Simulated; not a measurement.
# Mg5Dy2, PBE: a self-consistent calculation at fixed positions

Program: an electronic-structure code (development build), plane waves with its own PAW datasets. The cell is a crystal's, with a point defect. It was generated, and needn't be a real material.

## Input

Lengths are in Å, energies in eV and positions fractional. Keys for the starting density, mixing and convergence are left out.

```yaml
crystal:
  lattice:
    - [-3.523536, 7.077353, 3.525485]
    - [3.513127, -0.013866, 3.542808]
    - [3.524001, 3.551278, -0.024739]
  atoms:
    - { symbol: Mg, position: [0.244219, 0.764792, 0.408974] }
    - { symbol: Mg, position: [0.770066, 0.260796, 0.500918] }
    - { symbol: Mg, position: [0.079825, 0.250284, 0.371263] }
    - { symbol: Mg, position: [0.629735, 0.913089, 0.20336] }
    - { symbol: Mg, position: [0.881045, 0.762676, 0.690482] }
    - { symbol: Dy, position: [0.018256, 0.950252, 0.035799] }
    - { symbol: Dy, position: [0.51782, 0.532742, 0.901924] }
kpoints:
  mp_grid: { grid: [3, 4, 5], shift: [0.5, 0.5, 0.0] }
magnetization:
  spin_polarized: false
scf:
  occupations: { method: fermi_dirac }
  lower_state_search: "off"
hamiltonian:
  pseudopotentials: { kind: paw }
  xc: pbe
basis:
  ecutwfc: 420
```

## Result

- Free energy: -30819.6202 eV per cell, -4402.8029 eV per atom (its zero depends on the PAW datasets)
- Energy extrapolated to zero smearing: -30818.7883 eV per cell
- Valence electrons: 90
- k-points at the start of the run: 30
- Spin: not polarised

Electrons near each atom are the smooth valence density's integral over a sphere (radii in Å: Mg 1.40, Dy 1.40). The spheres may overlap, only waves up to 11 Å⁻¹ are summed, and the values aren't ionic charges.

| Atom | Electrons |
|---|---|
| Mg 1 | 8.94 |
| Mg 2 | 9.08 |
| Mg 3 | 9.26 |
| Mg 4 | 9.04 |
| Mg 5 | 9.25 |
| Dy 6 | 18.06 |
| Dy 7 | 17.88 |

Long-wave Fourier components of the smooth valence density, as its integral over the cell times exp(-iG·r), in electrons:

| h k l | d, Å | Re | Im |
|---|---|---|---|
| 1 0 0 | 8.158 | 10.2 | 8.62 |
| 1 0 1 | 4.291 | -15.8 | -5.94 |
| 0 1 0 | 4.284 | 7.53 | 12.1 |
| 0 1 1 | 4.246 | -2.03 | -6.04 |
| 0 0 1 | 4.109 | 6.02 | -4.99 |
| 1 -1 0 | 4.092 | 21.0 | 4.00 |
| 2 0 0 | 4.079 | 18.2 | -12.1 |
| 1 1 1 | 4.071 | 7.97 | 10.4 |
| 1 1 0 | 3.551 | 26.5 | -2.15 |
| 2 0 1 | 3.548 | 16.8 | -0.71 |
| 1 -1 -1 | 3.521 | 18.5 | -18.1 |
| 1 0 -1 | 3.258 | 0.39 | 6.42 |
| 2 -1 0 | 3.244 | 4.85 | -8.58 |
| 2 1 1 | 3.240 | -8.42 | -10.1 |

This state isn't known to be the ground state.
